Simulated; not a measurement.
# Ga4Tb2, r2SCAN: a self-consistent calculation at fixed positions

Program: an electronic-structure code (development build), plane waves with its own PAW datasets. The cell is a known structure type with other elements put in, at an estimated volume. It was generated, and needn't be a real material.

## Input

Lengths are in Å, energies in eV and positions fractional. Keys for the starting density, mixing and convergence are left out.

```yaml
crystal:
  lattice:
    - [0.0, 4.25354008, 0.0]
    - [6.86594247, -2.12677004, 0.0]
    - [0.0, 0.0, -4.39092309]
  atoms:
    - { symbol: Ga, position: [0.0, 0.0, 0.0] }
    - { symbol: Ga, position: [0.176, 0.352, 0.5] }
    - { symbol: Ga, position: [0.824, 0.648, 0.5] }
    - { symbol: Ga, position: [0.5, 0.0, 0.5] }
    - { symbol: Tb, position: [0.351, 0.702, 0.0], spin: 6.0 }
    - { symbol: Tb, position: [0.649, 0.298, 0.0], spin: 6.0 }
kpoints:
  mp_grid: { grid: [5, 3, 4], shift: [0.0, 0.0, 0.0] }
magnetization:
  spin_polarized: true
scf:
  occupations: { method: fermi_dirac }
hamiltonian:
  pseudopotentials: { kind: paw }
  xc: r2scan
basis:
  ecutwfc: 500
```

## Result

- Free energy: -35078.1264 eV per cell, -5846.3544 eV per atom (its zero depends on the PAW datasets)
- Energy extrapolated to zero smearing: -35078.0650 eV per cell
- Valence electrons: 90
- k-points at the start of the run: 24
- Spin: collinear
- Total spin moment of the cell: about 12.4 μB

Electrons near each atom are the smooth valence density's integral over a sphere (radii in Å: Ga 1.40, Tb 1.40). The spheres may overlap, only waves up to 11 Å⁻¹ are summed, and the values aren't ionic charges. The spin moments are the program's own, from other spheres that don't overlap.

| Atom | Electrons | Spin moment, μB |
|---|---|---|
| Ga 1 | 12.00 | 0.01 |
| Ga 2 | 11.98 | -0.03 |
| Ga 3 | 11.98 | -0.03 |
| Ga 4 | 11.97 | -0.04 |
| Tb 5 | 16.75 | 6.10 |
| Tb 6 | 16.75 | 6.10 |

Long-wave Fourier components of the smooth valence density, as the integral over the cell of the density times exp(-iG·r), in electrons:

| h k l | d, Å | Re | Im |
|---|---|---|---|
| 0 1 0 | 6.866 | -0.41 | 0.00 |
| 0 0 1 | 4.391 | 7.57 | 0.00 |
| 1 0 0 | 4.063 | -7.19 | 0.00 |
| 1 -1 0 | 4.063 | -7.19 | 0.00 |
| 0 1 1 | 3.699 | 4.25 | 0.00 |
| 0 1 -1 | 3.699 | 4.25 | 0.00 |
| 0 2 0 | 3.433 | -6.99 | 0.00 |
| 1 1 0 | 3.116 | 3.86 | 0.00 |
| 1 -2 0 | 3.116 | 3.86 | 0.00 |
| 1 0 1 | 2.982 | -3.51 | 0.00 |
| 1 0 -1 | 2.982 | -3.51 | 0.00 |
| 1 -1 1 | 2.982 | -3.51 | 0.00 |
| 1 -1 -1 | 2.982 | -3.51 | 0.00 |
| 0 2 1 | 2.704 | -12.4 | 0.00 |

This state isn't known to be the ground state. An open f shell has many self-consistent states, and a run often ends in a higher one.
